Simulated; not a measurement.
# P6Cr2K2, r2SCAN: a self-consistent calculation at fixed positions

Program: an electronic-structure code (development build), plane waves with its own PAW datasets. The cell is a known structure type with other elements put in, then strained and with its atoms displaced. It was generated, and needn't be a real material.

## Input

Lengths are in Å, energies in eV and positions fractional. Keys for the starting density, mixing and convergence are left out.

```yaml
crystal:
  lattice:
    - [-3.253763, 3.381165, 4.506181]
    - [3.305327, -3.280454, 4.469101]
    - [3.222685, 3.249376, -4.430198]
  atoms:
    - { symbol: P, position: [0.73515, 0.244129, 0.490641] }
    - { symbol: P, position: [0.239663, 0.76747, 0.50742] }
    - { symbol: Cr, position: [0.511434, 0.014442, 0.515566] }
    - { symbol: Cr, position: [0.014573, 0.498963, 0.504259] }
    - { symbol: K, position: [0.257627, 0.261616, 0.995236] }
    - { symbol: K, position: [0.752618, 0.745295, 0.011547] }
    - { symbol: P, position: [0.701891, 0.226334, 0.942428] }
    - { symbol: P, position: [0.232564, 0.270448, 0.494752] }
    - { symbol: P, position: [0.286303, 0.751659, 0.044928] }
    - { symbol: P, position: [0.781526, 0.737147, 0.5067] }
kpoints:
  mp_grid: { grid: [4, 4, 4], shift: [0.0, 0.0, 0.0] }
magnetization:
  spin_polarized: false
scf:
  occupations: { method: methfessel_paxton, width: 0.1062 }
  lower_state_search: "off"
hamiltonian:
  pseudopotentials: { kind: paw }
  xc: r2scan
basis:
  ecutwfc: 500
```

## Result

- Free energy: -14402.3212 eV per cell, -1440.2321 eV per atom (its zero depends on the PAW datasets)
- Energy extrapolated to zero smearing: -14402.3179 eV per cell
- Valence electrons: 76
- k-points at the start of the run: 36
- Spin: not polarised

Electrons near each atom are the smooth valence density's integral over a sphere (radii in Å: P 1.39, Cr 1.40, K 1.40). The spheres may overlap, only waves up to 11 Å⁻¹ are summed, and the values aren't ionic charges.

| Atom | Electrons |
|---|---|
| P 1 | 4.50 |
| P 2 | 4.48 |
| Cr 3 | 14.37 |
| Cr 4 | 14.07 |
| K 5 | 7.92 |
| K 6 | 7.91 |
| P 7 | 4.72 |
| P 8 | 4.54 |
| P 9 | 4.42 |
| P 10 | 4.39 |

Long-wave Fourier components of the smooth valence density, as its integral over the cell times exp(-iG·r), in electrons:

| h k l | d, Å | Re | Im |
|---|---|---|---|
| 1 0 0 | 5.391 | -1.13 | -0.37 |
| 0 1 0 | 5.309 | -0.43 | -1.11 |
| 0 1 -1 | 5.275 | -2.34 | 0.25 |
| 1 0 -1 | 5.249 | -1.62 | 1.10 |
| 1 -1 0 | 4.674 | -16.2 | 0.14 |
| 0 0 1 | 4.629 | -16.5 | 1.41 |
| 1 1 -1 | 4.487 | 16.1 | -1.22 |
| 1 -1 1 | 3.314 | 27.2 | -1.86 |
| 1 -1 -1 | 3.264 | 26.5 | 1.39 |
| 1 1 0 | 3.261 | -26.6 | 3.98 |
| 2 0 -1 | 3.249 | -26.4 | 2.66 |
| 0 2 -1 | 3.224 | -26.2 | -0.19 |
| 1 1 -2 | 3.183 | -26.1 | 0.55 |
| 2 -1 0 | 2.830 | 2.90 | 1.14 |

This state isn't known to be the ground state.
